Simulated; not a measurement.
# C4B4Dy2, r2SCAN +U: a self-consistent calculation at fixed positions

Program: an electronic-structure code (development build), plane waves with its own PAW datasets. The cell matches entry 1522266 of the Crystallography Open Database, at 1.010 times its volume per atom.

## Input

Lengths are in Å, energies in eV and positions fractional. Keys for the starting density, mixing and convergence are left out.

```yaml
crystal:
  lattice:
    - [5.36041702, 0.0, 0.0]
    - [0.0, 5.36041702, 0.0]
    - [0.0, 0.0, 3.55421136]
  atoms:
    - { symbol: C, position: [0.163, 0.663, 0.5], spin: 0.0 }
    - { symbol: C, position: [0.337, 0.163, 0.5], spin: 0.0 }
    - { symbol: C, position: [0.837, 0.337, 0.5], spin: 0.0 }
    - { symbol: C, position: [0.663, 0.837, 0.5], spin: 0.0 }
    - { symbol: B, position: [0.364, 0.864, 0.5], spin: 0.0 }
    - { symbol: B, position: [0.136, 0.364, 0.5], spin: 0.0 }
    - { symbol: B, position: [0.636, 0.136, 0.5], spin: 0.0 }
    - { symbol: B, position: [0.864, 0.636, 0.5], spin: 0.0 }
    - { symbol: Dy, position: [0.0, 0.0, 0.0], spin: 5.0 }
    - { symbol: Dy, position: [0.5, 0.5, 0.0], spin: -5.0 }
kpoints:
  mp_grid: { grid: [4, 4, 5], shift: [0.5, 0.5, 0.0] }
magnetization:
  spin_polarized: true
scf:
  occupations: { method: fermi_dirac, width: 0.0209 }
hamiltonian:
  pseudopotentials: { kind: paw }
  xc: r2scan
  hubbard:
    projectors: all-electron-ortho-atomic
    sites: [{ species: Dy, l: f, u_eff: 5.91 }]
basis:
  ecutwfc: 500
```

## Result

- Free energy: -22873.8359 eV per cell, -2287.3836 eV per atom (its zero depends on the PAW datasets)
- Energy extrapolated to zero smearing: -22873.8334 eV per cell
- Valence electrons: 68
- k-points at the start of the run: 40 (the crystal's symmetry wasn't imposed)
- Spin: collinear
- Total spin moment of the cell: about 0.0 μB

Electrons near each atom are the smooth valence density's integral over a sphere (radii in Å: C 1.06, B 1.15, Dy 1.40). The spheres may overlap, only waves up to 11 Å⁻¹ are summed, and the values aren't ionic charges. The spin moments are the program's own, from other spheres that don't overlap.

| Atom | Electrons | Spin moment, μB |
|---|---|---|
| C 1 | 4.34 | 0.00 |
| C 2 | 4.34 | 0.00 |
| C 3 | 4.34 | 0.00 |
| C 4 | 4.34 | 0.00 |
| B 5 | 3.81 | 0.00 |
| B 6 | 3.81 | 0.00 |
| B 7 | 3.81 | 0.00 |
| B 8 | 3.81 | 0.00 |
| Dy 9 | 17.81 | 5.04 |
| Dy 10 | 17.81 | -5.04 |

Long-wave Fourier components of the smooth valence density, as its integral over the cell times exp(-iG·r), in electrons:

| h k l | d, Å | Re | Im |
|---|---|---|---|
| 1 1 0 | 3.790 | 22.6 | 0.00 |
| 1 -1 0 | 3.790 | 22.6 | 0.00 |
| 0 0 1 | 3.554 | 9.91 | 0.00 |
| 0 2 0 | 2.680 | 18.1 | 0.00 |
| 2 0 0 | 2.680 | 18.0 | 0.00 |
| 1 1 1 | 2.593 | 26.3 | 0.00 |
| 1 1 -1 | 2.593 | 26.3 | 0.00 |
| 1 -1 1 | 2.593 | 26.3 | 0.00 |
| 1 -1 -1 | 2.593 | 26.3 | 0.00 |
| 1 2 0 | 2.397 | -2.88 | 0.00 |
| 1 -2 0 | 2.397 | 2.88 | 0.00 |
| 2 1 0 | 2.397 | 2.88 | 0.00 |
| 2 -1 0 | 2.397 | -2.88 | 0.00 |
| 0 2 1 | 2.140 | 21.7 | 0.00 |

This state isn't known to be the ground state. An open f shell has many self-consistent states, and a run often ends in a higher one.
